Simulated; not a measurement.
# PdCs2Sb6, PBEsol: a self-consistent calculation at fixed positions

Program: an electronic-structure code (development build), plane waves with its own PAW datasets. The cell is a known structure type with other elements put in, at an estimated volume. It was generated, and needn't be a real material.

## Input

Lengths are in Å, energies in eV and positions fractional. Keys for the starting density, mixing and convergence are left out.

```yaml
crystal:
  lattice:
    - [0.0, 5.0867, 5.0867]
    - [5.0867, 0.0, 5.0867]
    - [5.0867, 5.0867, 0.0]
  atoms:
    - { symbol: Pd, position: [0.0, 0.0, 0.0] }
    - { symbol: Cs, position: [0.25, 0.25, 0.25] }
    - { symbol: Cs, position: [0.75, 0.75, 0.75] }
    - { symbol: Sb, position: [0.76, 0.24, 0.24] }
    - { symbol: Sb, position: [0.24, 0.76, 0.24] }
    - { symbol: Sb, position: [0.24, 0.76, 0.76] }
    - { symbol: Sb, position: [0.76, 0.24, 0.76] }
    - { symbol: Sb, position: [0.24, 0.24, 0.76] }
    - { symbol: Sb, position: [0.76, 0.76, 0.24] }
kpoints:
  mp_grid: { grid: [3, 3, 3], shift: [0.0, 0.0, 0.0] }
magnetization:
  spin_polarized: false
scf:
  occupations: { method: fermi_dirac }
  lower_state_search: "off"
hamiltonian:
  pseudopotentials: { kind: paw }
  xc: pbesol
basis:
  ecutwfc: 420
```

## Result

- Free energy: -56524.7933 eV per cell, -6280.5326 eV per atom (its zero depends on the PAW datasets)
- Energy extrapolated to zero smearing: -56524.6902 eV per cell
- Valence electrons: 126
- k-points at the start of the run: 4
- Spin: not polarised

Electrons near each atom are the smooth valence density's integral over a sphere (radii in Å: Pd 1.40, Cs 1.40, Sb 1.40). The spheres may overlap, only waves up to 11 Å⁻¹ are summed, and the values aren't ionic charges.

| Atom | Electrons |
|---|---|
| Pd 1 | 18.19 |
| Cs 2 | 6.75 |
| Cs 3 | 6.75 |
| Sb 4 | 13.07 |
| Sb 5 | 13.07 |
| Sb 6 | 13.07 |
| Sb 7 | 13.07 |
| Sb 8 | 13.07 |
| Sb 9 | 13.07 |

Long-wave Fourier components of the smooth valence density, as its integral over the cell times exp(-iG·r), in electrons:

| h k l | d, Å | Re | Im |
|---|---|---|---|
| 0 0 1 | 5.874 | 20.7 | 0.00 |
| 0 1 0 | 5.874 | 20.7 | 0.00 |
| 1 0 0 | 5.874 | 20.7 | 0.00 |
| 1 1 1 | 5.874 | 20.7 | 0.00 |
| 0 1 1 | 5.087 | 27.8 | 0.00 |
| 1 0 1 | 5.087 | 27.8 | 0.00 |
| 1 1 0 | 5.087 | 27.8 | 0.00 |
| 0 1 -1 | 3.597 | 1.31 | 0.00 |
| 1 0 -1 | 3.597 | 1.31 | 0.00 |
| 1 1 2 | 3.597 | 1.31 | 0.00 |
| 1 -1 0 | 3.597 | 1.31 | 0.00 |
| 1 2 1 | 3.597 | 1.31 | 0.00 |
| 2 1 1 | 3.597 | 1.31 | 0.00 |
| 0 1 2 | 3.067 | 10.8 | 0.00 |

This state isn't known to be the ground state.
